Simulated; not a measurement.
# Pb2Sb2O4Cl2, r2SCAN: a self-consistent calculation at fixed positions

Program: an electronic-structure code (development build), plane waves with its own PAW datasets. The cell is strained, with displaced atoms. It was generated, and needn't be a real material.

## Input

Lengths are in Å, energies in eV and positions fractional. Keys for the starting density, mixing and convergence are left out.

```yaml
crystal:
  lattice:
    - [5.532591, -0.003511, -0.013177]
    - [2.770132, -6.167906, -0.013228]
    - [0.012813, -0.005908, -5.27991]
  atoms:
    - { symbol: Pb, position: [0.405235, 0.22748, 0.760105] }
    - { symbol: Pb, position: [0.615993, 0.780866, 0.244008] }
    - { symbol: Sb, position: [0.057607, 0.85704, 0.75476] }
    - { symbol: Sb, position: [0.927076, 0.141021, 0.244254] }
    - { symbol: O, position: [0.252892, 0.962995, 0.99677] }
    - { symbol: O, position: [0.789979, 0.00743, 0.510069] }
    - { symbol: O, position: [0.767044, 0.023509, 0.021912] }
    - { symbol: O, position: [0.216918, 0.008568, 0.511886] }
    - { symbol: Cl, position: [0.754311, 0.490909, 0.749189] }
    - { symbol: Cl, position: [0.226741, 0.475871, 0.274052] }
kpoints:
  mp_grid: { grid: [4, 3, 4], shift: [0.0, 0.5, 0.0] }
magnetization:
  spin_polarized: false
scf:
  occupations: { method: gaussian, width: 0.0666 }
  lower_state_search: "off"
hamiltonian:
  pseudopotentials: { kind: paw }
  xc: r2scan
basis:
  ecutwfc: 500
```

## Result

- Free energy: -41283.6088 eV per cell, -4128.3609 eV per atom (its zero depends on the PAW datasets)
- Energy extrapolated to zero smearing: -41283.6088 eV per cell
- Valence electrons: 96
- k-points at the start of the run: 26
- Spin: not polarised

Electrons near each atom are the smooth valence density's integral over a sphere (radii in Å: Pb 1.40, Sb 1.40, O 0.95, Cl 1.28). The spheres may overlap, only waves up to 11 Å⁻¹ are summed, and the values aren't ionic charges.

| Atom | Electrons |
|---|---|
| Pb 1 | 11.84 |
| Pb 2 | 11.85 |
| Sb 3 | 13.60 |
| Sb 4 | 13.73 |
| O 5 | 5.80 |
| O 6 | 5.90 |
| O 7 | 5.92 |
| O 8 | 5.79 |
| Cl 9 | 6.22 |
| Cl 10 | 6.22 |

Long-wave Fourier components of the smooth valence density, as its integral over the cell times exp(-iG·r), in electrons:

| h k l | d, Å | Re | Im |
|---|---|---|---|
| 0 1 0 | 6.166 | 30.0 | -1.38 |
| 0 0 1 | 5.280 | 0.96 | 0.16 |
| 1 1 0 | 5.050 | 8.76 | 2.04 |
| 1 0 0 | 5.045 | 8.87 | 2.08 |
| 0 1 1 | 4.015 | 2.42 | 0.20 |
| 0 1 -1 | 4.006 | -0.23 | 1.33 |
| 1 1 1 | 3.659 | -11.7 | 1.71 |
| 1 0 1 | 3.654 | 9.04 | -0.23 |
| 1 0 -1 | 3.641 | -13.1 | 1.33 |
| 1 1 -1 | 3.640 | 12.1 | -2.33 |
| 1 2 0 | 3.302 | 19.5 | -0.68 |
| 1 -1 0 | 3.298 | 13.0 | 0.07 |
| 0 2 0 | 3.083 | 6.27 | 2.03 |
| 1 2 1 | 2.805 | -31.3 | -0.54 |

This state isn't known to be the ground state.
